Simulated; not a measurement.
# YBr6LiCs2, a composed functional: a self-consistent calculation at fixed positions

Program: an electronic-structure code (development build), plane waves with its own PAW datasets. The cell is a known structure type with other elements put in, then strained and with its atoms displaced. It was generated, and needn't be a real material.

## Input

Lengths are in Å, energies in eV and positions fractional. Keys for the starting density, mixing and convergence are left out.

```yaml
crystal:
  lattice:
    - [0.040813, 5.36276, 5.532323]
    - [5.346841, -0.006084, 5.579219]
    - [5.349208, 5.412023, -0.008451]
  atoms:
    - { symbol: "Y", position: [0.996501, 0.988733, 0.99772] }
    - { symbol: Br, position: [0.747048, 0.252383, 0.225426] }
    - { symbol: Br, position: [0.253074, 0.733362, 0.254514] }
    - { symbol: Br, position: [0.251237, 0.758542, 0.751237] }
    - { symbol: Br, position: [0.749273, 0.260191, 0.745358] }
    - { symbol: Br, position: [0.251774, 0.244996, 0.757207] }
    - { symbol: Br, position: [0.749797, 0.744008, 0.254117] }
    - { symbol: Li, position: [0.503895, 0.492575, 0.481124] }
    - { symbol: Cs, position: [0.24155, 0.257685, 0.253025] }
    - { symbol: Cs, position: [0.741945, 0.746087, 0.775185] }
kpoints:
  mp_grid: { grid: [3, 3, 3], shift: [0.5, 0.5, 0.0] }
magnetization:
  spin_polarized: false
scf:
  occupations: { method: fermi_dirac }
  lower_state_search: "off"
hamiltonian:
  pseudopotentials: { kind: paw }
  xc: { exchange: r2scan, correlation: pbe }
basis:
  ecutwfc: 500
```

## Result

- Free energy: -32211.0156 eV per cell, -3221.1016 eV per atom (its zero depends on the PAW datasets)
- Energy extrapolated to zero smearing: -32211.0156 eV per cell
- Valence electrons: 74
- k-points at the start of the run: 14
- Spin: not polarised

Electrons near each atom are the smooth valence density's integral over a sphere (radii in Å: Y 1.40, Br 1.40, Li 1.40, Cs 1.40). The spheres may overlap, only waves up to 11 Å⁻¹ are summed, and the values aren't ionic charges.

| Atom | Electrons |
|---|---|
| Y 1 | 8.90 |
| Br 2 | 6.23 |
| Br 3 | 6.20 |
| Br 4 | 6.24 |
| Br 5 | 6.20 |
| Br 6 | 6.17 |
| Br 7 | 6.19 |
| Li 8 | 2.51 |
| Cs 9 | 6.69 |
| Cs 10 | 6.69 |

Long-wave Fourier components of the smooth valence density, as the integral over the cell of the density times exp(-iG·r), in electrons:

| h k l | d, Å | Re | Im |
|---|---|---|---|
| 0 0 1 | 6.285 | 8.00 | -0.17 |
| 0 1 0 | 6.280 | 5.02 | 0.44 |
| 1 1 1 | 6.273 | 7.44 | 0.63 |
| 1 0 0 | 6.210 | 5.95 | 0.23 |
| 1 1 0 | 5.560 | 9.12 | -0.18 |
| 1 0 1 | 5.390 | 9.05 | 1.46 |
| 0 1 1 | 5.327 | 9.18 | 2.10 |
| 0 1 -1 | 3.890 | 9.03 | -0.75 |
| 1 2 1 | 3.860 | 8.93 | 0.98 |
| 2 1 1 | 3.850 | 8.92 | 1.59 |
| 1 0 -1 | 3.833 | 8.94 | 1.23 |
| 1 1 2 | 3.804 | 8.94 | -1.26 |
| 1 -1 0 | 3.774 | 8.89 | -0.33 |
| 1 2 0 | 3.343 | 3.76 | 0.78 |

This state isn't known to be the ground state.
